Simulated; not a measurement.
# LaN, r2SCAN: a self-consistent calculation at fixed positions

Program: an electronic-structure code (development build), plane waves with its own PAW datasets. The cell is a known structure type with other elements put in, then strained and with its atoms displaced. It was generated, and needn't be a real material.

## Input

Lengths are in Å, energies in eV and positions fractional. Keys for the starting density, mixing and convergence are left out.

```yaml
crystal:
  lattice:
    - [0.022384, 2.507643, 2.507185]
    - [2.545043, 0.01464, 2.514929]
    - [2.531831, 2.502175, 0.027852]
  atoms:
    - { symbol: La, position: [0.927979, 0.043719, 0.977325] }
    - { symbol: "N", position: [0.577508, 0.46114, 0.472998] }
kpoints:
  mp_grid: { grid: [6, 6, 6], shift: [0.0, 0.0, 0.0] }
magnetization:
  spin_polarized: false
scf:
  occupations: { method: fermi_dirac }
  lower_state_search: "off"
hamiltonian:
  pseudopotentials: { kind: paw }
  xc: r2scan
basis:
  ecutwfc: 500
```

## Result

- Free energy: -6651.7956 eV per cell, -3325.8978 eV per atom (its zero depends on the PAW datasets)
- Energy extrapolated to zero smearing: -6651.7946 eV per cell
- Valence electrons: 16
- k-points at the start of the run: 112
- Spin: not polarised

Electrons near each atom are the smooth valence density's integral over a sphere (radii in Å: La 1.40, N 1.02). The spheres may overlap, only waves up to 11 Å⁻¹ are summed, and the values aren't ionic charges.

| Atom | Electrons |
|---|---|
| La 1 | 8.61 |
| N 2 | 5.01 |

Long-wave Fourier components of the smooth valence density, as its integral over the cell times exp(-iG·r), in electrons:

| h k l | d, Å | Re | Im |
|---|---|---|---|
| 1 1 1 | 2.920 | 0.21 | 1.48 |
| 0 1 0 | 2.897 | 0.33 | -1.89 |
| 1 0 0 | 2.886 | 0.37 | 3.32 |
| 0 0 1 | 2.877 | 0.35 | -0.05 |
| 0 1 1 | 2.527 | 5.69 | 0.87 |
| 1 0 1 | 2.498 | 5.20 | 0.59 |
| 1 1 0 | 2.497 | 5.72 | -0.25 |
| 1 2 1 | 1.789 | 2.39 | 0.31 |
| 1 1 2 | 1.780 | 2.27 | 0.47 |
| 1 -1 0 | 1.773 | 1.73 | -0.59 |
| 2 1 1 | 1.773 | 1.87 | -0.35 |
| 1 0 -1 | 1.764 | 1.93 | -0.75 |
| 0 1 -1 | 1.759 | 2.19 | -0.15 |
| 1 2 2 | 1.529 | -0.80 | -0.41 |

This state isn't known to be the ground state.
